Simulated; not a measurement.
# CrF6K2Na, PBE: a self-consistent calculation at fixed positions

Program: an electronic-structure code (development build), plane waves with its own PAW datasets. The cell is strained, with displaced atoms. It was generated, and needn't be a real material.

## Input

Lengths are in Å, energies in eV and positions fractional. Keys for the starting density, mixing and convergence are left out.

```yaml
crystal:
  lattice:
    - [-0.020373, 4.17395, 4.177069]
    - [4.198142, -0.027629, 4.184325]
    - [4.184529, 4.167593, -0.014016]
  atoms:
    - { symbol: Cr, position: [0.99185, 0.003161, 0.981032] }
    - { symbol: F, position: [0.787915, 0.236583, 0.24013] }
    - { symbol: F, position: [0.214336, 0.797529, 0.230285] }
    - { symbol: F, position: [0.219501, 0.76276, 0.775363] }
    - { symbol: F, position: [0.786511, 0.234266, 0.764308] }
    - { symbol: F, position: [0.204807, 0.225329, 0.798075] }
    - { symbol: F, position: [0.774614, 0.779073, 0.22174] }
    - { symbol: K, position: [0.244724, 0.25851, 0.225878] }
    - { symbol: K, position: [0.746725, 0.750073, 0.727759] }
    - { symbol: Na, position: [0.487438, 0.483132, 0.542396] }
kpoints:
  mp_grid: { grid: [4, 4, 4], shift: [0.5, 0.5, 0.0] }
magnetization:
  spin_polarized: false
scf:
  occupations: { method: fermi_dirac }
  lower_state_search: "off"
hamiltonian:
  pseudopotentials: { kind: paw }
  xc: pbe
basis:
  ecutwfc: 420
```

## Result

- Free energy: -12799.0314 eV per cell, -1279.9031 eV per atom (its zero depends on the PAW datasets)
- Energy extrapolated to zero smearing: -12798.8278 eV per cell
- Valence electrons: 83
- k-points at the start of the run: 32
- Spin: not polarised

Electrons near each atom are the smooth valence density's integral over a sphere (radii in Å: Cr 1.40, F 0.96, K 1.40, Na 1.40). The spheres may overlap, only waves up to 11 Å⁻¹ are summed, and the values aren't ionic charges.

| Atom | Electrons |
|---|---|
| Cr 1 | 14.78 |
| F 2 | 6.69 |
| F 3 | 6.71 |
| F 4 | 6.74 |
| F 5 | 6.78 |
| F 6 | 6.75 |
| F 7 | 6.73 |
| K 8 | 7.82 |
| K 9 | 7.81 |
| Na 10 | 8.45 |

Long-wave Fourier components of the smooth valence density, as its integral over the cell times exp(-iG·r), in electrons:

| h k l | d, Å | Re | Im |
|---|---|---|---|
| 0 1 0 | 4.858 | 9.27 | -1.30 |
| 1 0 0 | 4.847 | 12.4 | 0.08 |
| 0 0 1 | 4.837 | 9.94 | 3.03 |
| 1 1 1 | 4.816 | 7.20 | 2.10 |
| 0 1 1 | 4.201 | 18.1 | -3.03 |
| 1 1 0 | 4.188 | 18.8 | -0.44 |
| 1 0 1 | 4.184 | 18.6 | -2.78 |
| 1 -1 0 | 2.977 | 16.3 | 1.16 |
| 1 0 -1 | 2.968 | 16.0 | -1.30 |
| 0 1 -1 | 2.967 | 15.6 | 0.72 |
| 1 2 1 | 2.963 | 15.1 | 1.55 |
| 1 1 2 | 2.953 | 14.0 | 4.29 |
| 2 1 1 | 2.953 | 15.6 | 2.90 |
| 0 2 1 | 2.538 | 3.52 | 0.54 |

This state isn't known to be the ground state.
